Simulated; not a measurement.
# Cs3InF6, BLYP: a self-consistent calculation at fixed positions

Program: an electronic-structure code (development build), plane waves with its own PAW datasets. The cell is a known structure type with other elements put in, at an estimated volume. It was generated, and needn't be a real material.

## Input

Lengths are in Å, energies in eV and positions fractional. Keys for the starting density, mixing and convergence are left out.

```yaml
crystal:
  lattice:
    - [0.0, 4.707071, 4.707071]
    - [4.707071, 0.0, 4.707071]
    - [4.707071, 4.707071, 0.0]
  atoms:
    - { symbol: Cs, position: [0.25, 0.25, 0.25] }
    - { symbol: Cs, position: [0.75, 0.75, 0.75] }
    - { symbol: Cs, position: [0.0, 0.0, 0.0] }
    - { symbol: In, position: [0.5, 0.5, 0.5] }
    - { symbol: F, position: [0.3076, 0.6924, 0.3076] }
    - { symbol: F, position: [0.3076, 0.6924, 0.6924] }
    - { symbol: F, position: [0.6924, 0.3076, 0.6924] }
    - { symbol: F, position: [0.6924, 0.3076, 0.3076] }
    - { symbol: F, position: [0.3076, 0.3076, 0.6924] }
    - { symbol: F, position: [0.6924, 0.6924, 0.3076] }
kpoints:
  mp_grid: { grid: [4, 4, 4], shift: [0.0, 0.0, 0.0] }
magnetization:
  spin_polarized: false
scf:
  occupations: { method: fermi_dirac }
  lower_state_search: "off"
hamiltonian:
  pseudopotentials: { kind: paw }
  xc: blyp
basis:
  ecutwfc: 420
```

## Result

- Free energy: -27551.1516 eV per cell, -2755.1152 eV per atom (its zero depends on the PAW datasets)
- Energy extrapolated to zero smearing: -27551.1516 eV per cell
- Valence electrons: 82
- k-points at the start of the run: 8
- Spin: not polarised

Electrons near each atom are the smooth valence density's integral over a sphere (radii in Å: Cs 1.40, In 1.40, F 0.96). The spheres may overlap, only waves up to 11 Å⁻¹ are summed, and the values aren't ionic charges.

| Atom | Electrons |
|---|---|
| Cs 1 | 6.67 |
| Cs 2 | 6.67 |
| Cs 3 | 6.72 |
| In 4 | 14.21 |
| F 5 | 6.83 |
| F 6 | 6.83 |
| F 7 | 6.83 |
| F 8 | 6.83 |
| F 9 | 6.83 |
| F 10 | 6.83 |

Long-wave Fourier components of the smooth valence density, as its integral over the cell times exp(-iG·r), in electrons:

| h k l | d, Å | Re | Im |
|---|---|---|---|
| 0 0 1 | 5.435 | -18.4 | 0.00 |
| 0 1 0 | 5.435 | -18.4 | 0.00 |
| 1 0 0 | 5.435 | -18.4 | 0.00 |
| 1 1 1 | 5.435 | -18.4 | 0.00 |
| 0 1 1 | 4.707 | 20.7 | 0.00 |
| 1 0 1 | 4.707 | 20.7 | 0.00 |
| 1 1 0 | 4.707 | 20.7 | 0.00 |
| 0 1 -1 | 3.328 | 13.2 | 0.00 |
| 1 0 -1 | 3.328 | 13.2 | 0.00 |
| 1 1 2 | 3.328 | 13.2 | 0.00 |
| 1 2 1 | 3.328 | 13.2 | 0.00 |
| 1 -1 0 | 3.328 | 13.2 | 0.00 |
| 2 1 1 | 3.328 | 13.2 | 0.00 |
| 0 1 2 | 2.838 | -2.61 | 0.00 |

This state isn't known to be the ground state.
